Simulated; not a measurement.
# S6PdTa2, a composed functional: a self-consistent calculation at fixed positions

Program: an electronic-structure code (development build), plane waves with its own PAW datasets. The cell matches entry 4344384 of the Crystallography Open Database, at 1.003 times its volume per atom.

## Input

Lengths are in Å, energies in eV and positions fractional. Keys for the starting density, mixing and convergence are left out.

```yaml
crystal:
  lattice:
    - [5.89933542, 1.63761988, 0.0]
    - [5.89933542, -1.63761988, 0.0]
    - [4.3251583, 0.0, -8.99504759]
  atoms:
    - { symbol: S, position: [0.01129, 0.01129, 0.75896] }
    - { symbol: S, position: [0.98871, 0.98871, 0.24104] }
    - { symbol: Pd, position: [0.0, 0.0, 0.0] }
    - { symbol: S, position: [0.78096, 0.78096, 0.12722] }
    - { symbol: S, position: [0.21904, 0.21904, 0.87278] }
    - { symbol: Ta, position: [0.31514, 0.31514, 0.29367] }
    - { symbol: Ta, position: [0.68486, 0.68486, 0.70633] }
    - { symbol: S, position: [0.34127, 0.34127, 0.53991] }
    - { symbol: S, position: [0.65873, 0.65873, 0.46009] }
kpoints:
  mp_grid: { grid: [6, 6, 2], shift: [0.5, 0.5, 0.5] }
magnetization:
  spin_polarized: true
scf:
  occupations: { method: gaussian, width: 0.1244 }
hamiltonian:
  pseudopotentials: { kind: paw }
  xc:
    exchange: { pbe: { weight: 1.0, kappa: 0.86, mu: 0.2691 } }
    correlation: { pbe: 1.0 }
basis:
  ecutwfc: 420
```

## Result

- Free energy: -32497.5130 eV per cell, -3610.8348 eV per atom (its zero depends on the PAW datasets)
- Energy extrapolated to zero smearing: -32497.5031 eV per cell
- Valence electrons: 80
- k-points at the start of the run: 21
- Spin: collinear, with every site's spin moment under 0.01 μB

Electrons near each atom are the smooth valence density's integral over a sphere (radii in Å: S 1.32, Pd 1.40, Ta 1.40). The spheres may overlap, only waves up to 11 Å⁻¹ are summed, and the values aren't ionic charges.

| Atom | Electrons |
|---|---|
| S 1 | 5.44 |
| S 2 | 5.44 |
| Pd 3 | 17.52 |
| S 4 | 5.46 |
| S 5 | 5.46 |
| Ta 6 | 11.27 |
| Ta 7 | 11.27 |
| S 8 | 5.45 |
| S 9 | 5.45 |

Long-wave Fourier components of the smooth valence density, as its integral over the cell times exp(-iG·r), in electrons:

| h k l | d, Å | Re | Im |
|---|---|---|---|
| 0 0 1 | 8.995 | 8.23 | 0.00 |
| 1 1 1 | 5.811 | 34.4 | 0.00 |
| 1 1 0 | 5.317 | -1.53 | 0.00 |
| 1 1 2 | 4.537 | 14.3 | 0.00 |
| 0 0 2 | 4.497 | -2.28 | 0.00 |
| 1 1 -1 | 3.897 | 2.28 | 0.00 |
| 1 1 3 | 3.293 | -0.11 | 0.00 |
| 0 1 0 | 3.130 | 10.1 | 0.00 |
| 1 0 0 | 3.130 | 10.1 | 0.00 |
| 0 1 1 | 3.081 | 10.8 | 0.00 |
| 1 0 1 | 3.081 | 10.8 | 0.00 |
| 0 0 3 | 2.998 | 12.6 | 0.00 |
| 2 2 1 | 2.916 | 5.09 | 0.00 |
| 2 2 2 | 2.905 | 5.84 | 0.00 |

This state isn't known to be the ground state.
